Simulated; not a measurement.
# In2HgSe4, r2SCAN: a self-consistent calculation at fixed positions

Program: an electronic-structure code (development build), plane waves with its own PAW datasets. The cell is a known structure type with other elements put in, at an estimated volume. It was generated, and needn't be a real material.

## Input

Lengths are in Å, energies in eV and positions fractional. Keys for the starting density, mixing and convergence are left out.

```yaml
crystal:
  lattice:
    - [0.0, 5.951486, 0.0]
    - [5.951486, 0.0, 0.0]
    - [2.975743, 2.975743, -5.950524]
  atoms:
    - { symbol: In, position: [0.75, 0.25, 0.5] }
    - { symbol: Hg, position: [0.0, 0.0, 0.0] }
    - { symbol: Se, position: [0.365, 0.405, 0.73] }
    - { symbol: Se, position: [0.595, 0.095, 0.27] }
    - { symbol: Se, position: [0.905, 0.865, 0.73] }
    - { symbol: Se, position: [0.135, 0.635, 0.27] }
    - { symbol: In, position: [0.5, 0.5, 0.0] }
kpoints:
  mp_grid: { grid: [4, 4, 3], shift: [0.5, 0.5, 0.0] }
magnetization:
  spin_polarized: false
scf:
  occupations: { method: fermi_dirac }
  lower_state_search: "off"
hamiltonian:
  pseudopotentials: { kind: paw }
  xc: r2scan
basis:
  ecutwfc: 500
```

## Result

- Free energy: -46968.0702 eV per cell, -6709.7243 eV per atom (its zero depends on the PAW datasets)
- Energy extrapolated to zero smearing: -46968.0702 eV per cell
- Valence electrons: 110
- k-points at the start of the run: 24
- Spin: not polarised

Electrons near each atom are the smooth valence density's integral over a sphere (radii in Å: In 1.40, Hg 1.40, Se 1.40). The spheres may overlap, only waves up to 11 Å⁻¹ are summed, and the values aren't ionic charges.

| Atom | Electrons |
|---|---|
| In 1 | 11.40 |
| Hg 2 | 18.61 |
| Se 3 | 15.01 |
| Se 4 | 15.01 |
| Se 5 | 15.01 |
| Se 6 | 15.01 |
| In 7 | 11.40 |

Long-wave Fourier components of the smooth valence density, as its integral over the cell times exp(-iG·r), in electrons:

| h k l | d, Å | Re | Im |
|---|---|---|---|
| 0 0 1 | 5.950 | 10.3 | 0.00 |
| 0 1 0 | 5.323 | 6.42 | -5.20 |
| 0 1 1 | 5.323 | 6.42 | 5.20 |
| 1 0 0 | 5.323 | 6.42 | 5.20 |
| 1 0 1 | 5.323 | 6.42 | -5.20 |
| 1 1 1 | 4.208 | 14.6 | 0.00 |
| 1 -1 0 | 4.208 | 14.6 | 0.00 |
| 1 1 0 | 3.436 | 30.6 | 46.2 |
| 1 1 2 | 3.436 | 30.6 | -46.2 |
| 1 -1 1 | 3.436 | 30.6 | 46.2 |
| 1 -1 -1 | 3.436 | 30.6 | -46.2 |
| 0 1 2 | 3.301 | 5.37 | -11.2 |
| 0 1 -1 | 3.301 | 5.37 | 11.2 |
| 1 0 2 | 3.301 | 5.37 | 11.2 |

This state isn't known to be the ground state.
